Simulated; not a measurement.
# ZrGe2, a composed functional: a self-consistent calculation at fixed positions

Program: an electronic-structure code (development build), plane waves with its own PAW datasets. The cell is a known structure type with other elements put in, at an estimated volume. It was generated, and needn't be a real material.

## Input

Lengths are in Å, energies in eV and positions fractional. Keys for the starting density, mixing and convergence are left out.

```yaml
crystal:
  lattice:
    - [3.668857, 0.0, 0.0]
    - [-1.834428, 3.177324, 0.0]
    - [0.0, 0.0, 4.066122]
  atoms:
    - { symbol: Zr, position: [0.0, 0.0, 0.0] }
    - { symbol: Ge, position: [0.3333, 0.6667, 0.5] }
    - { symbol: Ge, position: [0.6666, 0.3333, 0.5] }
kpoints:
  mp_grid: { grid: [6, 6, 5], shift: [0.0, 0.0, 0.0] }
magnetization:
  spin_polarized: false
scf:
  occupations: { method: fermi_dirac }
  lower_state_search: "off"
hamiltonian:
  pseudopotentials: { kind: paw }
  xc: { exchange: r2scan, correlation: pbe }
basis:
  ecutwfc: 500
```

## Result

- Free energy: -12797.0965 eV per cell, -4265.6988 eV per atom (its zero depends on the PAW datasets)
- Energy extrapolated to zero smearing: -12797.0743 eV per cell
- Valence electrons: 40
- k-points at the start of the run: 39
- Spin: not polarised

Electrons near each atom are the smooth valence density's integral over a sphere (radii in Å: Zr 1.40, Ge 1.40). The spheres may overlap, only waves up to 11 Å⁻¹ are summed, and the values aren't ionic charges.

| Atom | Electrons |
|---|---|
| Zr 1 | 10.09 |
| Ge 2 | 14.19 |
| Ge 3 | 14.19 |

Long-wave Fourier components of the smooth valence density, as its integral over the cell times exp(-iG·r), in electrons:

| h k l | d, Å | Re | Im |
|---|---|---|---|
| 0 0 1 | 4.066 | -14.5 | 0.00 |
| 0 1 0 | 3.177 | -3.74 | 0.00 |
| 1 -1 0 | 3.177 | -3.75 | 0.00 |
| 1 0 0 | 3.177 | -3.75 | 0.00 |
| 0 1 1 | 2.504 | 13.3 | 0.00 |
| 0 1 -1 | 2.504 | 13.3 | 0.00 |
| 1 0 1 | 2.504 | 13.3 | 0.00 |
| 1 0 -1 | 2.504 | 13.3 | 0.00 |
| 1 -1 1 | 2.504 | 13.3 | 0.00 |
| 1 -1 -1 | 2.504 | 13.3 | 0.00 |
| 0 0 2 | 2.033 | 18.0 | 0.00 |
| 1 -2 0 | 1.834 | 16.1 | 0.00 |
| 1 1 0 | 1.834 | 16.1 | 0.00 |
| 2 -1 0 | 1.834 | 16.1 | 0.01 |

This state isn't known to be the ground state.
